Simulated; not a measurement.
# LaS, r2SCAN: a self-consistent calculation at fixed positions

Program: an electronic-structure code (development build), plane waves with its own PAW datasets. The cell is a known structure type with other elements put in, at an estimated volume. It was generated, and needn't be a real material.

## Input

Lengths are in Å, energies in eV and positions fractional. Keys for the starting density, mixing and convergence are left out.

```yaml
crystal:
  lattice:
    - [0.0, 3.049577, 3.049577]
    - [3.049577, 0.0, 3.049577]
    - [3.049577, 3.049577, 0.0]
  atoms:
    - { symbol: La, position: [0.0, 0.0, 0.0] }
    - { symbol: S, position: [0.5, 0.5, 0.5] }
kpoints:
  mp_grid: { grid: [5, 5, 5], shift: [0.0, 0.0, 0.0] }
magnetization:
  spin_polarized: false
scf:
  occupations: { method: fermi_dirac }
  lower_state_search: "off"
hamiltonian:
  pseudopotentials: { kind: paw }
  xc: r2scan
basis:
  ecutwfc: 500
```

## Result

- Free energy: -7175.2612 eV per cell, -3587.6306 eV per atom (its zero depends on the PAW datasets)
- Energy extrapolated to zero smearing: -7175.2417 eV per cell
- Valence electrons: 17
- k-points at the start of the run: 10
- Spin: not polarised

Electrons near each atom are the smooth valence density's integral over a sphere (radii in Å: La 1.40, S 1.32). The spheres may overlap, only waves up to 11 Å⁻¹ are summed, and the values aren't ionic charges.

| Atom | Electrons |
|---|---|
| La 1 | 8.14 |
| S 2 | 5.37 |

Long-wave Fourier components of the smooth valence density, as its integral over the cell times exp(-iG·r), in electrons:

| h k l | d, Å | Re | Im |
|---|---|---|---|
| 0 1 0 | 3.521 | 1.66 | 0.00 |
| 1 0 0 | 3.521 | 1.66 | 0.00 |
| 1 1 1 | 3.521 | 1.66 | 0.00 |
| 0 0 1 | 3.521 | 1.66 | 0.00 |
| 0 1 1 | 3.050 | 6.82 | 0.00 |
| 1 0 1 | 3.050 | 6.82 | 0.00 |
| 1 1 0 | 3.050 | 6.82 | 0.00 |
| 0 1 -1 | 2.156 | 2.93 | 0.00 |
| 1 0 -1 | 2.156 | 2.93 | 0.00 |
| 1 1 2 | 2.156 | 2.93 | 0.00 |
| 1 2 1 | 2.156 | 2.93 | 0.00 |
| 1 -1 0 | 2.156 | 2.93 | 0.00 |
| 2 1 1 | 2.156 | 2.93 | 0.00 |
| 0 2 1 | 1.839 | 0.56 | 0.00 |

This state isn't known to be the ground state.
